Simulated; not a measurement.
# S8Al4Li4, r2SCAN: a self-consistent calculation at fixed positions

Program: an electronic-structure code (development build), plane waves with its own PAW datasets. The cell is a known structure type with other elements put in, at an estimated volume. It was generated, and needn't be a real material.

## Input

Lengths are in Å, energies in eV and positions fractional. Keys for the starting density, mixing and convergence are left out.

```yaml
crystal:
  lattice:
    - [6.544746, 0.0, 0.0]
    - [0.0, 7.928939, 0.0]
    - [0.0, 0.0, 6.25774]
  atoms:
    - { symbol: S, position: [0.0637, 0.1152, 0.6337] }
    - { symbol: S, position: [0.9363, 0.8848, 0.1337] }
    - { symbol: S, position: [0.4363, 0.6152, 0.1337] }
    - { symbol: S, position: [0.5637, 0.3848, 0.6337] }
    - { symbol: S, position: [0.406, 0.1371, 0.1131] }
    - { symbol: S, position: [0.594, 0.8629, 0.6131] }
    - { symbol: S, position: [0.094, 0.6371, 0.6131] }
    - { symbol: S, position: [0.906, 0.3629, 0.1131] }
    - { symbol: Al, position: [0.0735, 0.1256, 0.0] }
    - { symbol: Al, position: [0.9265, 0.8744, 0.5] }
    - { symbol: Al, position: [0.4265, 0.6256, 0.5] }
    - { symbol: Al, position: [0.5735, 0.3744, 0.0] }
    - { symbol: Li, position: [0.0849, 0.6188, 0.003] }
    - { symbol: Li, position: [0.9151, 0.3812, 0.503] }
    - { symbol: Li, position: [0.4151, 0.1188, 0.503] }
    - { symbol: Li, position: [0.5849, 0.8812, 0.003] }
kpoints:
  mp_grid: { grid: [3, 3, 3], shift: [0.0, 0.0, 0.0] }
magnetization:
  spin_polarized: false
scf:
  occupations: { method: fermi_dirac, width: 0.0919 }
  lower_state_search: "off"
hamiltonian:
  pseudopotentials: { kind: paw }
  xc: r2scan
basis:
  ecutwfc: 500
```

## Result

- Free energy: -10252.2383 eV per cell, -640.7649 eV per atom (its zero depends on the PAW datasets)
- Energy extrapolated to zero smearing: -10252.2383 eV per cell
- Valence electrons: 72
- k-points at the start of the run: 8
- Spin: not polarised

Electrons near each atom are the smooth valence density's integral over a sphere (radii in Å: S 1.32, Al 1.40, Li 1.40). The spheres may overlap, only waves up to 11 Å⁻¹ are summed, and the values aren't ionic charges.

| Atom | Electrons |
|---|---|
| S 1 | 5.49 |
| S 2 | 5.49 |
| S 3 | 5.49 |
| S 4 | 5.49 |
| S 5 | 5.48 |
| S 6 | 5.48 |
| S 7 | 5.48 |
| S 8 | 5.48 |
| Al 9 | 2.35 |
| Al 10 | 2.35 |
| Al 11 | 2.35 |
| Al 12 | 2.35 |
| Li 13 | 2.82 |
| Li 14 | 2.82 |
| Li 15 | 2.82 |
| Li 16 | 2.82 |

Long-wave Fourier components of the smooth valence density, as its integral over the cell times exp(-iG·r), in electrons:

| h k l | d, Å | Re | Im |
|---|---|---|---|
| 1 1 0 | 5.047 | 0.62 | 0.00 |
| 1 -1 0 | 5.047 | 0.62 | 0.00 |
| 0 1 1 | 4.912 | 0.07 | -0.22 |
| 0 1 -1 | 4.912 | -0.07 | -0.22 |
| 0 2 0 | 3.965 | 0.20 | 0.00 |
| 1 1 1 | 3.929 | -0.14 | 0.69 |
| 1 1 -1 | 3.929 | 0.14 | 0.69 |
| 1 -1 1 | 3.929 | -0.14 | 0.69 |
| 1 -1 -1 | 3.929 | 0.14 | 0.69 |
| 1 2 0 | 3.391 | -17.4 | 0.00 |
| 1 -2 0 | 3.391 | 17.4 | 0.00 |
| 2 0 0 | 3.272 | 18.4 | 0.00 |
| 0 0 2 | 3.129 | 9.98 | -23.3 |
| 2 1 0 | 3.025 | 6.24 | 0.00 |

This state isn't known to be the ground state.
